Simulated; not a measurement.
# Ta2Al2Tl8Au, a composed functional: a self-consistent calculation at fixed positions

Program: an electronic-structure code (development build), plane waves with its own PAW datasets. The cell is a crystal's, with a point defect. It was generated, and needn't be a real material.

## Input

Lengths are in Å, energies in eV and positions fractional. Keys for the starting density, mixing and convergence are left out.

```yaml
crystal:
  lattice:
    - [0.003903, 5.129714, -0.023004]
    - [8.183184, -2.558586, -0.003106]
    - [2.665599, 0.039451, -8.285458]
  atoms:
    - { symbol: Ta, position: [0.089582, 0.185968, 0.795503] }
    - { symbol: Ta, position: [0.885753, 0.7615, 0.230796] }
    - { symbol: Al, position: [0.222002, 0.414494, 0.176969] }
    - { symbol: Al, position: [0.780598, 0.598186, 0.817813] }
    - { symbol: Tl, position: [0.107343, 0.240574, 0.469605] }
    - { symbol: Tl, position: [0.855244, 0.724388, 0.543604] }
    - { symbol: Tl, position: [0.241936, 0.502576, 0.871947] }
    - { symbol: Tl, position: [0.771375, 0.492053, 0.139873] }
    - { symbol: Tl, position: [0.052575, 0.130827, 0.128258] }
    - { symbol: Tl, position: [0.99143, 0.875867, 0.863131] }
    - { symbol: Tl, position: [0.679917, 0.259275, 0.835304] }
    - { symbol: Tl, position: [0.315267, 0.712812, 0.220333] }
    - { symbol: Au, position: [0.54366, 0.928388, 0.638606] }
kpoints:
  mp_grid: { grid: [4, 3, 2], shift: [0.0, 0.0, 0.0] }
magnetization:
  spin_polarized: false
scf:
  occupations: { method: fermi_dirac }
  lower_state_search: "off"
hamiltonian:
  pseudopotentials: { kind: paw }
  xc:
    exchange: { pbe: { weight: 1.0, kappa: 0.545, mu: 0.2647 } }
    correlation: lyp
basis:
  ecutwfc: 420
```

## Result

- Free energy: -126068.5624 eV per cell, -9697.5817 eV per atom (its zero depends on the PAW datasets)
- Energy extrapolated to zero smearing: -126068.4035 eV per cell
- Valence electrons: 155
- k-points at the start of the run: 14
- Spin: not polarised

Electrons near each atom are the smooth valence density's integral over a sphere (radii in Å: Ta 1.40, Al 1.40, Tl 1.40, Au 1.40). The spheres may overlap, only waves up to 11 Å⁻¹ are summed, and the values aren't ionic charges.

| Atom | Electrons |
|---|---|
| Ta 1 | 11.50 |
| Ta 2 | 11.47 |
| Al 3 | 2.55 |
| Al 4 | 2.63 |
| Tl 5 | 11.39 |
| Tl 6 | 11.54 |
| Tl 7 | 11.58 |
| Tl 8 | 11.66 |
| Tl 9 | 11.50 |
| Tl 10 | 11.64 |
| Tl 11 | 11.60 |
| Tl 12 | 11.69 |
| Au 13 | 17.68 |

Long-wave Fourier components of the smooth valence density, as its integral over the cell times exp(-iG·r), in electrons:

| h k l | d, Å | Re | Im |
|---|---|---|---|
| 0 0 1 | 8.280 | 12.2 | 12.6 |
| 0 1 0 | 7.787 | 5.70 | 7.57 |
| 0 1 1 | 6.816 | 1.49 | 7.23 |
| 0 1 -1 | 4.961 | -27.0 | -25.7 |
| 1 -1 0 | 4.874 | 14.9 | 8.65 |
| 1 0 0 | 4.870 | 28.0 | 4.19 |
| 1 0 1 | 4.405 | 8.07 | -14.3 |
| 1 -1 -1 | 4.372 | 11.6 | -0.82 |
| 0 1 2 | 4.236 | 15.5 | -18.1 |
| 0 0 2 | 4.140 | -20.6 | -8.32 |
| 1 -1 1 | 4.048 | -8.35 | -13.7 |
| 0 2 1 | 4.034 | -1.73 | 3.87 |
| 1 0 -1 | 4.018 | 12.2 | 5.45 |
| 0 2 0 | 3.894 | -21.0 | 0.01 |

This state isn't known to be the ground state.
